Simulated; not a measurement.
# Au5Ca, a composed functional: a self-consistent calculation at fixed positions

Program: an electronic-structure code (development build), plane waves with its own PAW datasets. The cell is a known structure type with other elements put in, then strained and with its atoms displaced. It was generated, and needn't be a real material.

## Input

Lengths are in Å, energies in eV and positions fractional. Keys for the starting density, mixing and convergence are left out.

```yaml
crystal:
  lattice:
    - [5.50802, 0.025277, -0.039743]
    - [-2.732119, 4.751822, 0.014785]
    - [-0.032207, -0.00476, 4.459492]
  atoms:
    - { symbol: Au, position: [0.47768, 0.981321, 0.446195] }
    - { symbol: Au, position: [0.492542, 0.496389, 0.522555] }
    - { symbol: Au, position: [0.988455, 0.51154, 0.494622] }
    - { symbol: Au, position: [0.320864, 0.656526, 0.006906] }
    - { symbol: Au, position: [0.684208, 0.353253, 0.993587] }
    - { symbol: Ca, position: [0.987099, 0.99282, 0.019116] }
kpoints:
  mp_grid: { grid: [2, 2, 2], shift: [0, 0, 0] }
magnetization:
  spin_polarized: false
scf:
  occupations: { method: fermi_dirac }
hamiltonian:
  pseudopotentials: { kind: paw }
  xc: { preset: r2scan0, exx: 0.222 }
basis:
  ecutwfc: 500
```

## Result

The hybrid ran on the mesh above. Its free energy and density were then corrected to a 4×4×4 mesh, by adding the change that an r2SCAN run showed between the two meshes.

- Free energy: -67627.6683 eV per cell, -11271.2780 eV per atom (its zero depends on the PAW datasets)
- Valence electrons: 105
- k-points at the start of the run: 8
- Spin: not polarised

Electrons near each atom are the smooth valence density's integral over a sphere (radii in Å: Au 1.40, Ca 1.40). The spheres may overlap, only waves up to 11 Å⁻¹ are summed, and the values aren't ionic charges.

| Atom | Electrons |
|---|---|
| Au 1 | 18.10 |
| Au 2 | 18.05 |
| Au 3 | 18.10 |
| Au 4 | 18.10 |
| Au 5 | 18.07 |
| Ca 6 | 8.30 |

Long-wave Fourier components of the smooth valence density, as its integral over the cell times exp(-iG·r), in electrons:

| h k l | d, Å | Re | Im |
|---|---|---|---|
| 1 0 0 | 4.787 | -21.0 | -0.96 |
| 0 1 0 | 4.764 | -26.2 | 3.49 |
| 1 -1 0 | 4.749 | -23.5 | -2.21 |
| 0 0 1 | 4.459 | -6.93 | -4.31 |
| 1 0 -1 | 3.285 | 8.45 | 0.72 |
| 1 -1 -1 | 3.270 | 4.44 | -3.91 |
| 0 1 -1 | 3.259 | 3.03 | 4.95 |
| 0 1 1 | 3.252 | 5.89 | -7.55 |
| 1 0 1 | 3.241 | 5.63 | 3.24 |
| 1 -1 1 | 3.232 | 5.85 | 7.50 |
| 1 1 0 | 2.762 | 15.8 | -2.38 |
| 2 -1 0 | 2.754 | 15.9 | -0.80 |
| 1 -2 0 | 2.741 | 15.4 | 4.22 |
| 2 0 0 | 2.394 | 19.4 | 5.86 |

This state isn't known to be the ground state.
